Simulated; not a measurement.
# TiO4, r2SCAN: a self-consistent calculation at fixed positions

Program: an electronic-structure code (development build), plane waves with its own PAW datasets. The system is an isolated atom, molecule or cluster in a periodic box.

## Input

Lengths are in Å, energies in eV and positions fractional. Keys for the starting density, mixing and convergence are left out.

```yaml
crystal:
  lattice:
    - [12.934911, 0.0, 0.0]
    - [0.0, 11.799348, 0.0]
    - [0.0, 0.0, 11.972106]
  atoms:
    - { symbol: Ti, position: [0.479594999, 0.565130124, 0.490586499] }
    - { symbol: O, position: [0.4355013, 0.600211089, 0.605980056] }
    - { symbol: O, position: [0.635308768, 0.554172696, 0.505147191] }
    - { symbol: O, position: [0.364691232, 0.546929744, 0.394019944] }
    - { symbol: O, position: [0.492854111, 0.399788911, 0.485958417] }
kpoints:
  mp_grid: { grid: [1, 1, 1], shift: [0.0, 0.0, 0.0] }
magnetization:
  spin_polarized: false
scf:
  occupations: { method: gaussian, width: 0.0106 }
  lower_state_search: "off"
hamiltonian:
  pseudopotentials: { kind: paw }
  xc: r2scan
basis:
  ecutwfc: 500
```

## Result

- Free energy: -4766.6956 eV per cell, -953.3391 eV per atom (its zero depends on the PAW datasets)
- Energy extrapolated to zero smearing: -4766.6898 eV per cell
- Valence electrons: 36
- k-points at the start of the run: 1
- Spin: not polarised

Electrons near each atom are the smooth valence density's integral over a sphere (radii in Å: Ti 1.40, O 0.95). The spheres may overlap, only waves up to 11 Å⁻¹ are summed, and the values aren't ionic charges.

| Atom | Electrons |
|---|---|
| Ti 1 | 12.70 |
| O 2 | 5.75 |
| O 3 | 5.27 |
| O 4 | 5.33 |
| O 5 | 5.25 |

Long-wave Fourier components of the smooth valence density, as its integral over the cell times exp(-iG·r), in electrons:

| h k l | d, Å | Re | Im |
|---|---|---|---|
| 1 0 0 | 12.935 | -30.4 | -4.11 |
| 0 0 1 | 11.972 | -32.4 | -0.89 |
| 0 1 0 | 11.799 | -31.2 | 8.06 |
| 1 0 1 | 8.786 | 26.0 | 2.49 |
| 1 0 -1 | 8.786 | 29.1 | 2.57 |
| 1 1 0 | 8.717 | 27.8 | -2.85 |
| 1 -1 0 | 8.717 | 24.6 | 9.74 |
| 0 1 1 | 8.404 | 26.8 | -5.43 |
| 0 1 -1 | 8.404 | 29.4 | -8.01 |
| 1 1 1 | 7.047 | -21.7 | 2.79 |
| 1 1 -1 | 7.047 | -27.9 | 3.54 |
| 1 -1 1 | 7.047 | -22.6 | -7.65 |
| 1 -1 -1 | 7.047 | -23.0 | -6.89 |
| 2 0 0 | 6.468 | 17.8 | 7.31 |

This state isn't known to be the ground state.
